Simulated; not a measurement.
# SnMnF6, PBE +U: a self-consistent calculation at fixed positions

Program: an electronic-structure code (development build), plane waves with its own PAW datasets. The cell matches entry 1537431 of the Crystallography Open Database, at 0.982 times its volume per atom.

## Input

Lengths are in Å, energies in eV and positions fractional. Keys for the starting density, mixing and convergence are left out.

```yaml
crystal:
  lattice:
    - [2.688976, 4.657436, 0.0]
    - [-2.688976, 4.657436, 0.0]
    - [0.0, -3.104957, 4.684087]
  atoms:
    - { symbol: Sn, position: [0.0, 0.0, 0.0] }
    - { symbol: Mn, position: [0.5, 0.5, 0.5] }
    - { symbol: F, position: [0.421, 0.809, 0.249] }
    - { symbol: F, position: [0.019, 0.421, 0.249] }
    - { symbol: F, position: [0.809, 0.019, 0.249] }
    - { symbol: F, position: [0.579, 0.191, 0.751] }
    - { symbol: F, position: [0.981, 0.579, 0.751] }
    - { symbol: F, position: [0.191, 0.981, 0.751] }
kpoints:
  mp_grid: { grid: [4, 4, 4], shift: [0.0, 0.0, 0.5] }
magnetization:
  spin_polarized: true
scf:
  occupations: { method: gaussian, width: 0.0788 }
hamiltonian:
  pseudopotentials: { kind: paw }
  xc: pbe
  hubbard:
    projectors: atomic
    sites: [{ species: Mn, l: d, u_eff: 2.24 }]
    double_counting: amf
basis:
  ecutwfc: 420
```

## Result

- Free energy: -14774.4209 eV per cell, -1846.8026 eV per atom (its zero depends on the PAW datasets)
- Energy extrapolated to zero smearing: -14774.4209 eV per cell
- Valence electrons: 71
- k-points at the start of the run: 32 (the crystal's symmetry wasn't imposed)
- Spin: collinear
- Total spin moment of the cell: about 5.0 μB

Electrons near each atom are the smooth valence density's integral over a sphere (radii in Å: Sn 1.40, Mn 1.40, F 0.96). The spheres may overlap, only waves up to 11 Å⁻¹ are summed, and the values aren't ionic charges. The spin moments are the program's own, from other spheres that don't overlap.

| Atom | Electrons | Spin moment, μB |
|---|---|---|
| Sn 1 | 12.52 | 0.00 |
| Mn 2 | 13.35 | 4.50 |
| F 3 | 6.67 | 0.02 |
| F 4 | 6.67 | 0.02 |
| F 5 | 6.67 | 0.02 |
| F 6 | 6.67 | 0.02 |
| F 7 | 6.67 | 0.02 |
| F 8 | 6.67 | 0.02 |

Eigenvalues of the Hubbard occupation matrices (spin up; spin down):

- Mn 2 3d: 1.00 1.00 1.00 1.00 1.00; 0.03 0.03 0.03 0.10 0.10

Long-wave Fourier components of the smooth valence density, as its integral over the cell times exp(-iG·r), in electrons:

| h k l | d, Å | Re | Im |
|---|---|---|---|
| 0 0 1 | 4.684 | -1.54 | 0.00 |
| 0 1 0 | 4.421 | 4.19 | 0.00 |
| 1 0 0 | 4.421 | 4.19 | 0.00 |
| 1 1 -1 | 4.421 | 4.19 | 0.00 |
| 0 1 -1 | 3.882 | 16.9 | 0.00 |
| 1 0 -1 | 3.882 | 16.9 | 0.00 |
| 1 1 0 | 3.882 | 16.9 | 0.00 |
| 0 1 1 | 2.805 | 21.0 | 0.00 |
| 1 0 1 | 2.805 | 21.0 | 0.00 |
| 1 1 -2 | 2.805 | 21.0 | 0.00 |
| 1 -1 0 | 2.689 | 3.27 | 0.00 |
| 1 2 -1 | 2.689 | 3.27 | 0.00 |
| 2 1 -1 | 2.689 | 3.27 | 0.00 |
| 0 1 -2 | 2.406 | -6.97 | 0.00 |

This state isn't known to be the ground state.
